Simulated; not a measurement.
# K4O6Ge2, a composed functional: a self-consistent calculation at fixed positions

Program: an electronic-structure code (development build), plane waves with its own PAW datasets. The cell is a known structure type with other elements put in, at an estimated volume. It was generated, and needn't be a real material.

## Input

Lengths are in Å, energies in eV and positions fractional. Keys for the starting density, mixing and convergence are left out.

```yaml
crystal:
  lattice:
    - [2.969223, 5.142842, 0.0]
    - [-2.969223, 5.142842, 0.0]
    - [0.0, 0.0, 6.685599]
  atoms:
    - { symbol: K, position: [0.0, 0.0, 0.0] }
    - { symbol: O, position: [0.269, 0.1126, 0.2595] }
    - { symbol: O, position: [0.6184, 0.269, 0.2595] }
    - { symbol: O, position: [0.1126, 0.6184, 0.2595] }
    - { symbol: O, position: [0.731, 0.8874, 0.7405] }
    - { symbol: O, position: [0.3816, 0.731, 0.7405] }
    - { symbol: O, position: [0.8874, 0.3816, 0.7405] }
    - { symbol: K, position: [0.3333, 0.3334, 0.6246] }
    - { symbol: K, position: [0.6667, 0.6666, 0.3754] }
    - { symbol: Ge, position: [0.3333, 0.3334, 0.14428] }
    - { symbol: Ge, position: [0.6667, 0.6666, 0.85572] }
    - { symbol: K, position: [0.0, 0.0, 0.5] }
kpoints:
  mp_grid: { grid: [4, 4, 3], shift: [0.0, 0.0, 0.5] }
magnetization:
  spin_polarized: false
scf:
  occupations: { method: fermi_dirac }
  lower_state_search: "off"
hamiltonian:
  pseudopotentials: { kind: paw }
  xc:
    exchange: { pbe: { weight: 1.0, kappa: 0.736, mu: 0.2644 } }
    correlation: pbe
basis:
  ecutwfc: 420
```

## Result

- Free energy: -18241.5921 eV per cell, -1520.1327 eV per atom (its zero depends on the PAW datasets)
- Energy extrapolated to zero smearing: -18241.5803 eV per cell
- Valence electrons: 100
- k-points at the start of the run: 26
- Spin: not polarised

Electrons near each atom are the smooth valence density's integral over a sphere (radii in Å: K 1.40, O 0.95, Ge 1.40). The spheres may overlap, only waves up to 11 Å⁻¹ are summed, and the values aren't ionic charges.

| Atom | Electrons |
|---|---|
| K 1 | 7.90 |
| O 2 | 5.69 |
| O 3 | 5.69 |
| O 4 | 5.69 |
| O 5 | 5.69 |
| O 6 | 5.69 |
| O 7 | 5.69 |
| K 8 | 7.89 |
| K 9 | 7.89 |
| Ge 10 | 14.69 |
| Ge 11 | 14.69 |
| K 12 | 7.96 |

Long-wave Fourier components of the smooth valence density, as its integral over the cell times exp(-iG·r), in electrons:

| h k l | d, Å | Re | Im |
|---|---|---|---|
| 0 0 1 | 6.686 | 2.42 | 0.00 |
| 0 1 0 | 5.143 | -5.65 | 0.00 |
| 1 0 0 | 5.143 | -5.63 | 0.00 |
| 1 1 0 | 5.143 | -5.63 | 0.00 |
| 0 1 1 | 4.076 | -19.4 | 0.00 |
| 0 1 -1 | 4.076 | 15.3 | 0.00 |
| 1 0 1 | 4.076 | -19.4 | 0.00 |
| 1 0 -1 | 4.076 | 15.3 | 0.00 |
| 1 1 1 | 4.076 | 15.3 | 0.00 |
| 1 1 -1 | 4.076 | -19.4 | 0.00 |
| 0 0 2 | 3.343 | -22.9 | 0.00 |
| 1 -1 0 | 2.969 | 29.7 | 0.00 |
| 1 2 0 | 2.969 | 29.7 | 0.00 |
| 2 1 0 | 2.969 | 29.7 | 0.00 |

This state isn't known to be the ground state.
